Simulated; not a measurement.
# Br4Tl8N4, r2SCAN: a self-consistent calculation at fixed positions

Program: an electronic-structure code (development build), plane waves with its own PAW datasets. The cell is a known structure type with other elements put in, then strained and with its atoms displaced. It was generated, and needn't be a real material.

## Input

Lengths are in Å, energies in eV and positions fractional. Keys for the starting density, mixing and convergence are left out.

```yaml
crystal:
  lattice:
    - [6.875305, -0.003898, 0.003689]
    - [-0.004792, 8.464971, 0.003584]
    - [0.003613, 0.002855, 6.727128]
  atoms:
    - { symbol: Br, position: [0.392684, 0.373323, 0.366317] }
    - { symbol: Br, position: [0.556978, 0.602074, 0.867184] }
    - { symbol: Br, position: [0.091634, 0.866855, 0.86794] }
    - { symbol: Br, position: [0.932736, 0.110565, 0.393861] }
    - { symbol: Tl, position: [0.627938, 0.643757, 0.335802] }
    - { symbol: Tl, position: [0.369583, 0.31445, 0.852867] }
    - { symbol: Tl, position: [0.854871, 0.185755, 0.860056] }
    - { symbol: Tl, position: [0.133189, 0.804454, 0.322498] }
    - { symbol: Tl, position: [0.500958, 0.979138, 0.678348] }
    - { symbol: Tl, position: [0.534531, 0.018349, 0.164595] }
    - { symbol: Tl, position: [0.035744, 0.500774, 0.115582] }
    - { symbol: Tl, position: [0.995629, 0.548471, 0.631585] }
    - { symbol: "N", position: [0.4252, 0.860635, 0.347392] }
    - { symbol: "N", position: [0.545085, 0.133072, 0.859131] }
    - { symbol: "N", position: [0.045606, 0.363274, 0.884863] }
    - { symbol: "N", position: [0.917373, 0.635859, 0.380491] }
kpoints:
  mp_grid: { grid: [3, 2, 3], shift: [0.0, 0.5, 0.5] }
magnetization:
  spin_polarized: false
scf:
  occupations: { method: fermi_dirac }
  lower_state_search: "off"
hamiltonian:
  pseudopotentials: { kind: paw }
  xc: r2scan
basis:
  ecutwfc: 500
```

## Result

- Free energy: -104367.2316 eV per cell, -6522.9520 eV per atom (its zero depends on the PAW datasets)
- Energy extrapolated to zero smearing: -104367.1564 eV per cell
- Valence electrons: 152
- k-points at the start of the run: 9
- Spin: not polarised

Electrons near each atom are the smooth valence density's integral over a sphere (radii in Å: Br 1.40, Tl 1.40, N 1.02). The spheres may overlap, only waves up to 11 Å⁻¹ are summed, and the values aren't ionic charges.

| Atom | Electrons |
|---|---|
| Br 1 | 6.08 |
| Br 2 | 6.08 |
| Br 3 | 6.07 |
| Br 4 | 6.06 |
| Tl 5 | 11.46 |
| Tl 6 | 11.55 |
| Tl 7 | 11.50 |
| Tl 8 | 11.48 |
| Tl 9 | 11.70 |
| Tl 10 | 11.51 |
| Tl 11 | 11.56 |
| Tl 12 | 11.55 |
| N 13 | 4.86 |
| N 14 | 5.20 |
| N 15 | 4.96 |
| N 16 | 5.07 |

Long-wave Fourier components of the smooth valence density, as its integral over the cell times exp(-iG·r), in electrons:

| h k l | d, Å | Re | Im |
|---|---|---|---|
| 0 1 0 | 8.465 | -3.35 | 2.55 |
| 1 0 0 | 6.875 | -1.02 | -1.57 |
| 0 0 1 | 6.727 | 4.56 | -0.46 |
| 1 -1 0 | 5.340 | -27.2 | -1.52 |
| 1 1 0 | 5.334 | -23.0 | 7.29 |
| 0 1 1 | 5.269 | 26.2 | -20.4 |
| 0 1 -1 | 5.264 | -25.0 | -24.3 |
| 1 0 1 | 4.811 | -2.21 | -1.96 |
| 1 0 -1 | 4.806 | 0.20 | -0.76 |
| 0 2 0 | 4.232 | 11.7 | -8.09 |
| 1 -1 1 | 4.183 | -8.61 | 5.93 |
| 1 1 1 | 4.182 | -5.90 | 4.61 |
| 1 -1 -1 | 4.182 | 0.91 | 10.3 |
| 1 1 -1 | 4.177 | 5.39 | 9.08 |

This state isn't known to be the ground state.
